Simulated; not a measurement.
# TlCs2F6Bi, a composed functional: a self-consistent calculation at fixed positions

Program: an electronic-structure code (development build), plane waves with its own PAW datasets. The cell is a slab in vacuum. It was generated, and needn't be a real material.

## Input

Lengths are in Å, energies in eV and positions fractional. Keys for the starting density, mixing and convergence are left out.

```yaml
crystal:
  lattice:
    - [6.96947, 0.0, 0.0]
    - [-3.465463, 6.019184, 0.0]
    - [0.0, 0.0, 17.66646]
  atoms:
    - { symbol: Tl, position: [0.572356, 0.492386, 0.017163] }
    - { symbol: Cs, position: [0.573599, 0.464281, 0.264673] }
    - { symbol: Cs, position: [0.839336, 0.115463, 0.114373] }
    - { symbol: F, position: [0.509277, 0.960188, 0.282763] }
    - { symbol: F, position: [0.378349, 0.111958, 0.127965] }
    - { symbol: F, position: [0.912012, 0.657154, 0.13029] }
    - { symbol: F, position: [0.093045, 0.512296, 0.272501] }
    - { symbol: F, position: [0.095966, 0.957095, 0.258634] }
    - { symbol: F, position: [0.348269, 0.641325, 0.111309] }
    - { symbol: Bi, position: [0.222513, 0.811928, 0.200798] }
kpoints:
  mp_grid: { grid: [3, 3, 1], shift: [0.0, 0.0, 0.0] }
magnetization:
  spin_polarized: false
scf:
  occupations: { method: gaussian, width: 0.0111 }
  lower_state_search: "off"
hamiltonian:
  pseudopotentials: { kind: paw }
  xc:
    exchange: { pbe: { weight: 1.0, kappa: 0.888, mu: 0.2369 } }
    correlation: pbe
basis:
  ecutwfc: 420
```

## Result

- Free energy: -40152.3011 eV per cell, -4015.2301 eV per atom (its zero depends on the PAW datasets)
- Energy extrapolated to zero smearing: -40152.3011 eV per cell
- Valence electrons: 88
- k-points at the start of the run: 5
- Spin: not polarised

Electrons near each atom are the smooth valence density's integral over a sphere (radii in Å: Tl 1.40, Cs 1.40, F 0.96, Bi 1.40). The spheres may overlap, only waves up to 11 Å⁻¹ are summed, and the values aren't ionic charges.

| Atom | Electrons |
|---|---|
| Tl 1 | 11.06 |
| Cs 2 | 6.67 |
| Cs 3 | 6.67 |
| F 4 | 6.65 |
| F 5 | 6.68 |
| F 6 | 6.67 |
| F 7 | 6.66 |
| F 8 | 6.76 |
| F 9 | 6.64 |
| Bi 10 | 12.91 |

Long-wave Fourier components of the smooth valence density, as its integral over the cell times exp(-iG·r), in electrons:

| h k l | d, Å | Re | Im |
|---|---|---|---|
| 0 0 1 | 17.666 | 34.7 | -65.1 |
| 0 0 2 | 8.833 | -25.6 | -31.8 |
| 1 0 0 | 6.040 | -8.51 | -12.8 |
| 1 -1 0 | 6.023 | -7.90 | -16.0 |
| 0 1 0 | 6.019 | -4.08 | 15.6 |
| 0 0 3 | 5.889 | -7.17 | 8.22 |
| 1 0 1 | 5.715 | -23.7 | 0.14 |
| 1 0 -1 | 5.715 | 7.87 | 0.50 |
| 1 -1 1 | 5.701 | -7.02 | 7.28 |
| 1 -1 -1 | 5.701 | 16.5 | -21.0 |
| 0 1 1 | 5.698 | 6.55 | -0.39 |
| 0 1 -1 | 5.698 | -22.5 | 8.83 |
| 1 0 2 | 4.986 | -16.6 | 16.4 |
| 1 0 -2 | 4.986 | -3.93 | 17.9 |

This state isn't known to be the ground state.
